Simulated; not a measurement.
# BiRb2NaF6, r2SCAN: a self-consistent calculation at fixed positions

Program: an electronic-structure code (development build), plane waves with its own PAW datasets. The cell is strained, with displaced atoms. It was generated, and needn't be a real material.

## Input

Lengths are in Å, energies in eV and positions fractional. Keys for the starting density, mixing and convergence are left out.

```yaml
crystal:
  lattice:
    - [-0.01948, 4.408552, 4.712239]
    - [4.286835, 0.016316, 4.676442]
    - [4.310848, 4.396769, -0.007696]
  atoms:
    - { symbol: Bi, position: [0.029055, 0.990459, 0.994158] }
    - { symbol: Rb, position: [0.289268, 0.237741, 0.238757] }
    - { symbol: Rb, position: [0.76478, 0.737732, 0.755945] }
    - { symbol: Na, position: [0.52499, 0.505331, 0.460629] }
    - { symbol: F, position: [0.764223, 0.264184, 0.245116] }
    - { symbol: F, position: [0.23545, 0.794818, 0.224367] }
    - { symbol: F, position: [0.236132, 0.764761, 0.778675] }
    - { symbol: F, position: [0.748524, 0.187742, 0.833181] }
    - { symbol: F, position: [0.182468, 0.282256, 0.797119] }
    - { symbol: F, position: [0.732044, 0.78406, 0.241024] }
kpoints:
  mp_grid: { grid: [4, 4, 4], shift: [0.5, 0.5, 0.5] }
magnetization:
  spin_polarized: false
scf:
  occupations: { method: fermi_dirac, width: 0.0521 }
  lower_state_search: "off"
hamiltonian:
  pseudopotentials: { kind: paw }
  xc: r2scan
basis:
  ecutwfc: 500
```

## Result

- Free energy: -25322.0434 eV per cell, -2532.2043 eV per atom (its zero depends on the PAW datasets)
- Energy extrapolated to zero smearing: -25322.0434 eV per cell
- Valence electrons: 84
- k-points at the start of the run: 32
- Spin: not polarised

Electrons near each atom are the smooth valence density's integral over a sphere (radii in Å: Bi 1.40, Rb 1.40, Na 1.40, F 0.96). The spheres may overlap, only waves up to 11 Å⁻¹ are summed, and the values aren't ionic charges.

| Atom | Electrons |
|---|---|
| Bi 1 | 13.42 |
| Rb 2 | 7.46 |
| Rb 3 | 7.46 |
| Na 4 | 8.51 |
| F 5 | 6.76 |
| F 6 | 6.84 |
| F 7 | 6.83 |
| F 8 | 6.81 |
| F 9 | 6.75 |
| F 10 | 6.72 |

Long-wave Fourier components of the smooth valence density, as its integral over the cell times exp(-iG·r), in electrons:

| h k l | d, Å | Re | Im |
|---|---|---|---|
| 1 0 0 | 5.172 | 6.20 | 0.08 |
| 0 0 1 | 5.155 | 12.6 | -2.80 |
| 1 1 1 | 5.143 | 4.49 | -1.53 |
| 0 1 0 | 5.119 | 8.00 | 1.09 |
| 1 1 0 | 4.698 | 18.4 | -2.28 |
| 1 0 1 | 4.394 | 19.8 | 3.46 |
| 0 1 1 | 4.308 | 18.0 | -2.12 |
| 2 1 1 | 3.219 | 12.4 | -9.13 |
| 0 1 -1 | 3.199 | 15.4 | -2.45 |
| 1 0 -1 | 3.191 | 12.6 | -8.57 |
| 1 2 1 | 3.160 | 12.8 | 5.66 |
| 1 1 2 | 3.078 | 13.1 | 4.44 |
| 1 -1 0 | 3.075 | 11.1 | -0.67 |
| 2 1 0 | 2.804 | -1.92 | -1.93 |

This state isn't known to be the ground state.
